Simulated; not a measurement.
# Fe2S2, r2SCAN: a self-consistent calculation at fixed positions

Program: an electronic-structure code (development build), plane waves with its own PAW datasets. The cell is a known structure type with other elements put in, at an estimated volume. It was generated, and needn't be a real material.

## Input

Lengths are in Å, energies in eV and positions fractional. Keys for the starting density, mixing and convergence are left out.

```yaml
crystal:
  lattice:
    - [0.0, 4.937104, 4.937104]
    - [2.468552, 0.0, 2.468552]
    - [2.468552, 2.468552, 0.0]
  atoms:
    - { symbol: Fe, position: [0.0, 0.0, 0.0], spin: 4.0 }
    - { symbol: Fe, position: [0.5, 0.0, 0.0], spin: -4.0 }
    - { symbol: S, position: [0.25, 0.5, 0.5] }
    - { symbol: S, position: [0.75, 0.5, 0.5] }
kpoints:
  mp_grid: { grid: [3, 6, 6], shift: [0.0, 0.0, 0.0] }
magnetization:
  spin_polarized: true
scf:
  occupations: { method: gaussian, width: 0.0119 }
hamiltonian:
  pseudopotentials: { kind: paw }
  xc: r2scan
basis:
  ecutwfc: 500
```

## Result

- Free energy: -10784.9680 eV per cell, -2696.2420 eV per atom (its zero depends on the PAW datasets)
- Energy extrapolated to zero smearing: -10784.9680 eV per cell
- Valence electrons: 44
- k-points at the start of the run: 56 (the crystal's symmetry wasn't imposed)
- Spin: collinear
- Total spin moment of the cell: about 0.0 μB

Electrons near each atom are the smooth valence density's integral over a sphere (radii in Å: Fe 1.40, S 1.32). The spheres may overlap, only waves up to 11 Å⁻¹ are summed, and the values aren't ionic charges. The spin moments are the program's own, from other spheres that don't overlap.

| Atom | Electrons | Spin moment, μB |
|---|---|---|
| Fe 1 | 15.32 | 3.29 |
| Fe 2 | 15.32 | -3.29 |
| S 3 | 5.59 | 0.00 |
| S 4 | 5.59 | 0.00 |

Long-wave Fourier components of the smooth valence density, as the integral over the cell of the density times exp(-iG·r), in electrons:

| h k l | d, Å | Re | Im |
|---|---|---|---|
| 0 0 1 | 2.850 | 17.2 | 0.00 |
| 0 1 0 | 2.850 | 17.2 | 0.00 |
| 2 0 0 | 2.850 | 17.2 | 0.00 |
| 2 1 1 | 2.850 | 17.1 | 0.00 |
| 0 1 1 | 2.469 | 23.5 | 0.00 |
| 2 0 1 | 2.469 | 23.5 | 0.00 |
| 2 1 0 | 2.469 | 23.5 | 0.00 |
| 2 2 1 | 1.746 | 15.1 | 0.00 |
| 4 1 1 | 1.746 | 15.1 | 0.00 |
| 0 1 -1 | 1.746 | 15.5 | 0.00 |
| 2 0 -1 | 1.746 | 15.4 | 0.00 |
| 2 1 2 | 1.746 | 15.1 | 0.00 |
| 2 -1 0 | 1.746 | 15.4 | 0.00 |
| 0 1 2 | 1.489 | 12.0 | 0.00 |

This state isn't known to be the ground state.
